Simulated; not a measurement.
# Pb2Se2O6, PBE: a self-consistent calculation at fixed positions

Program: an electronic-structure code (development build), plane waves with its own PAW datasets. The cell is strained, with displaced atoms. It was generated, and needn't be a real material.

## Input

Lengths are in Å, energies in eV and positions fractional. Keys for the starting density, mixing and convergence are left out.

```yaml
crystal:
  lattice:
    - [4.720951, -0.042079, -0.028878]
    - [-0.051062, 5.446691, 0.051673]
    - [-2.003491, 0.077095, 6.433652]
  atoms:
    - { symbol: Pb, position: [0.619939, 0.235605, 0.310052] }
    - { symbol: Pb, position: [0.352516, 0.74292, 0.711804] }
    - { symbol: Se, position: [0.076939, 0.762025, 0.179743] }
    - { symbol: Se, position: [0.925576, 0.231967, 0.853869] }
    - { symbol: O, position: [0.681525, 0.733032, 0.109595] }
    - { symbol: O, position: [0.292227, 0.246961, 0.891735] }
    - { symbol: O, position: [0.198269, 0.504599, 0.336646] }
    - { symbol: O, position: [0.766108, 0.029228, 0.668842] }
    - { symbol: O, position: [0.778965, 0.463344, 0.659888] }
    - { symbol: O, position: [0.215586, 0.96249, 0.308764] }
kpoints:
  mp_grid: { grid: [4, 4, 3], shift: [0.0, 0.0, 0.5] }
magnetization:
  spin_polarized: false
scf:
  occupations: { method: fermi_dirac }
  lower_state_search: "off"
hamiltonian:
  pseudopotentials: { kind: paw }
  xc: pbe
basis:
  ecutwfc: 420
```

## Result

- Free energy: -38148.1128 eV per cell, -3814.8113 eV per atom (its zero depends on the PAW datasets)
- Energy extrapolated to zero smearing: -38148.1128 eV per cell
- Valence electrons: 96
- k-points at the start of the run: 26
- Spin: not polarised

Electrons near each atom are the smooth valence density's integral over a sphere (radii in Å: Pb 1.40, Se 1.40, O 0.95). The spheres may overlap, only waves up to 11 Å⁻¹ are summed, and the values aren't ionic charges.

| Atom | Electrons |
|---|---|
| Pb 1 | 11.76 |
| Pb 2 | 11.70 |
| Se 3 | 17.84 |
| Se 4 | 16.80 |
| O 5 | 5.63 |
| O 6 | 5.73 |
| O 7 | 5.70 |
| O 8 | 5.77 |
| O 9 | 5.66 |
| O 10 | 6.21 |

Long-wave Fourier components of the smooth valence density, as its integral over the cell times exp(-iG·r), in electrons:

| h k l | d, Å | Re | Im |
|---|---|---|---|
| 0 0 1 | 6.420 | 5.72 | -1.50 |
| 0 1 0 | 5.445 | 2.39 | -0.74 |
| 1 0 0 | 4.499 | 10.3 | -1.28 |
| 1 0 -1 | 4.356 | 18.7 | 0.08 |
| 0 1 1 | 4.191 | 14.4 | -0.94 |
| 0 1 -1 | 4.115 | -10.6 | 0.21 |
| 1 -1 0 | 3.489 | -16.5 | 0.23 |
| 1 1 0 | 3.448 | 18.0 | 0.87 |
| 1 -1 -1 | 3.442 | 36.3 | 2.24 |
| 1 1 -1 | 3.362 | -28.9 | -6.04 |
| 1 0 1 | 3.250 | 1.43 | -1.53 |
| 0 0 2 | 3.210 | -30.7 | 2.76 |
| 1 0 -2 | 3.094 | -11.0 | 2.69 |
| 1 1 1 | 2.792 | 17.2 | -2.47 |

This state isn't known to be the ground state.
